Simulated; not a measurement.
# Rh4Ge4Sm2, PBE +U: a self-consistent calculation at fixed positions

Program: an electronic-structure code (development build), plane waves with its own PAW datasets. The cell is strained, with displaced atoms. It was generated, and needn't be a real material.

## Input

Lengths are in Å, energies in eV and positions fractional. Keys for the starting density, mixing and convergence are left out.

```yaml
crystal:
  lattice:
    - [-0.056869, 8.165631, -0.032908]
    - [4.014256, -0.028435, -0.006141]
    - [2.000628, 2.047868, -5.15578]
  atoms:
    - { symbol: Rh, position: [0.386449, 0.261275, 0.517137], spin: 1.0 }
    - { symbol: Rh, position: [0.897771, 0.316913, 0.482932], spin: 1.0 }
    - { symbol: Rh, position: [0.119172, 0.717416, 0.50103], spin: 1.0 }
    - { symbol: Rh, position: [0.625608, 0.713572, 0.490314], spin: 1.0 }
    - { symbol: Ge, position: [0.182648, 0.358462, 0.238202], spin: 0.0 }
    - { symbol: Ge, position: [0.703315, 0.374169, 0.259013], spin: 0.0 }
    - { symbol: Ge, position: [0.286076, 0.658036, 0.722287], spin: 0.0 }
    - { symbol: Ge, position: [0.828784, 0.566701, 0.770443], spin: 0.0 }
    - { symbol: Sm, position: [0.996922, 0.030071, 0.009261], spin: 5.0 }
    - { symbol: Sm, position: [0.517014, 0.981719, 0.004848], spin: 5.0 }
kpoints:
  mp_grid: { grid: [3, 5, 4], shift: [0.0, 0.0, 0.0] }
magnetization:
  spin_polarized: true
scf:
  occupations: { method: fermi_dirac }
hamiltonian:
  pseudopotentials: { kind: paw }
  xc: pbe
  hubbard:
    projectors: all-electron-ortho-atomic
    sites:
      - { species: Rh, l: d, u_eff: 1.29 }
      - { species: Sm, l: f, u_eff: 2.05 }
basis:
  ecutwfc: 420
```

## Result

- Free energy: -59280.5280 eV per cell, -5928.0528 eV per atom (its zero depends on the PAW datasets)
- Energy extrapolated to zero smearing: -59280.4172 eV per cell
- Valence electrons: 156
- k-points at the start of the run: 31
- Spin: collinear
- Total spin moment of the cell: about 11.7 μB

Electrons near each atom are the smooth valence density's integral over a sphere (radii in Å: Rh 1.40, Ge 1.40, Sm 1.40). The spheres may overlap, only waves up to 11 Å⁻¹ are summed, and the values aren't ionic charges. The spin moments are the program's own, from other spheres that don't overlap.

| Atom | Electrons | Spin moment, μB |
|---|---|---|
| Rh 1 | 16.66 | -0.01 |
| Rh 2 | 16.89 | 0.01 |
| Rh 3 | 16.91 | 0.02 |
| Rh 4 | 16.66 | 0.00 |
| Ge 5 | 13.55 | 0.00 |
| Ge 6 | 13.75 | 0.00 |
| Ge 7 | 13.82 | 0.00 |
| Ge 8 | 13.72 | 0.00 |
| Sm 9 | 13.88 | 5.48 |
| Sm 10 | 13.77 | 5.60 |

Long-wave Fourier components of the smooth valence density, as its integral over the cell times exp(-iG·r), in electrons:

| h k l | d, Å | Re | Im |
|---|---|---|---|
| 1 0 0 | 7.568 | 6.09 | 0.76 |
| 1 0 1 | 5.273 | 5.15 | 3.42 |
| 0 0 1 | 5.144 | -32.7 | -2.13 |
| 2 0 1 | 3.805 | -13.0 | -1.47 |
| 2 0 0 | 3.784 | -4.83 | -2.76 |
| 0 1 1 | 3.743 | 3.24 | -4.16 |
| 0 1 0 | 3.736 | -20.9 | -2.90 |
| 1 0 -1 | 3.663 | -3.02 | 3.73 |
| 1 -1 0 | 3.568 | -10.0 | -1.81 |
| 1 1 1 | 3.533 | -2.03 | 0.66 |
| 1 -1 -1 | 3.202 | -1.81 | 12.1 |
| 1 1 0 | 3.167 | -3.98 | -8.31 |
| 2 -1 0 | 2.882 | 9.75 | -0.21 |
| 2 1 1 | 2.842 | 14.8 | 3.65 |

This state isn't known to be the ground state. An open f shell has many self-consistent states, and a run often ends in a higher one.
